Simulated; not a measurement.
# NdAu, r2SCAN: a self-consistent calculation at fixed positions

Program: an electronic-structure code (development build), plane waves with its own PAW datasets. The cell matches entry 1510256 of the Crystallography Open Database, at 0.978 times its volume per atom.

## Input

Lengths are in Å, energies in eV and positions fractional. Keys for the starting density, mixing and convergence are left out.

```yaml
crystal:
  lattice:
    - [3.631981, 0.0, 0.0]
    - [0.0, 3.631981, 0.0]
    - [0.0, 0.0, 3.631981]
  atoms:
    - { symbol: Nd, position: [0.5, 0.5, 0.5] }
    - { symbol: Au, position: [0.0, 0.0, 0.0] }
kpoints:
  mp_grid: { grid: [5, 5, 5], shift: [0.0, 0.0, 0.0] }
magnetization:
  spin_polarized: false
scf:
  occupations: { method: fermi_dirac, width: 0.0707 }
  lower_state_search: "off"
hamiltonian:
  pseudopotentials: { kind: paw }
  xc: r2scan
basis:
  ecutwfc: 500
```

## Result

- Free energy: -20507.2714 eV per cell, -10253.6357 eV per atom (its zero depends on the PAW datasets)
- Energy extrapolated to zero smearing: -20507.1418 eV per cell
- Valence electrons: 33
- k-points at the start of the run: 10
- Spin: not polarised

Electrons near each atom are the smooth valence density's integral over a sphere (radii in Å: Nd 1.40, Au 1.40). The spheres may overlap, only waves up to 11 Å⁻¹ are summed, and the values aren't ionic charges.

| Atom | Electrons |
|---|---|
| Nd 1 | 11.54 |
| Au 2 | 17.94 |

Long-wave Fourier components of the smooth valence density, as its integral over the cell times exp(-iG·r), in electrons:

| h k l | d, Å | Re | Im |
|---|---|---|---|
| 0 0 1 | 3.632 | 5.57 | 0.00 |
| 0 1 0 | 3.632 | 5.57 | 0.00 |
| 1 0 0 | 3.632 | 5.57 | 0.00 |
| 0 1 1 | 2.568 | 15.2 | 0.00 |
| 0 1 -1 | 2.568 | 15.2 | 0.00 |
| 1 0 1 | 2.568 | 15.2 | 0.00 |
| 1 0 -1 | 2.568 | 15.2 | 0.00 |
| 1 1 0 | 2.568 | 15.2 | 0.00 |
| 1 -1 0 | 2.568 | 15.2 | 0.00 |
| 1 1 1 | 2.097 | 3.85 | 0.00 |
| 1 1 -1 | 2.097 | 3.85 | 0.00 |
| 1 -1 1 | 2.097 | 3.85 | 0.00 |
| 1 -1 -1 | 2.097 | 3.85 | 0.00 |
| 0 0 2 | 1.816 | 8.17 | 0.00 |

A later search on this cell and these settings reached a state 83 meV per atom lower, so the state above isn't the ground state.
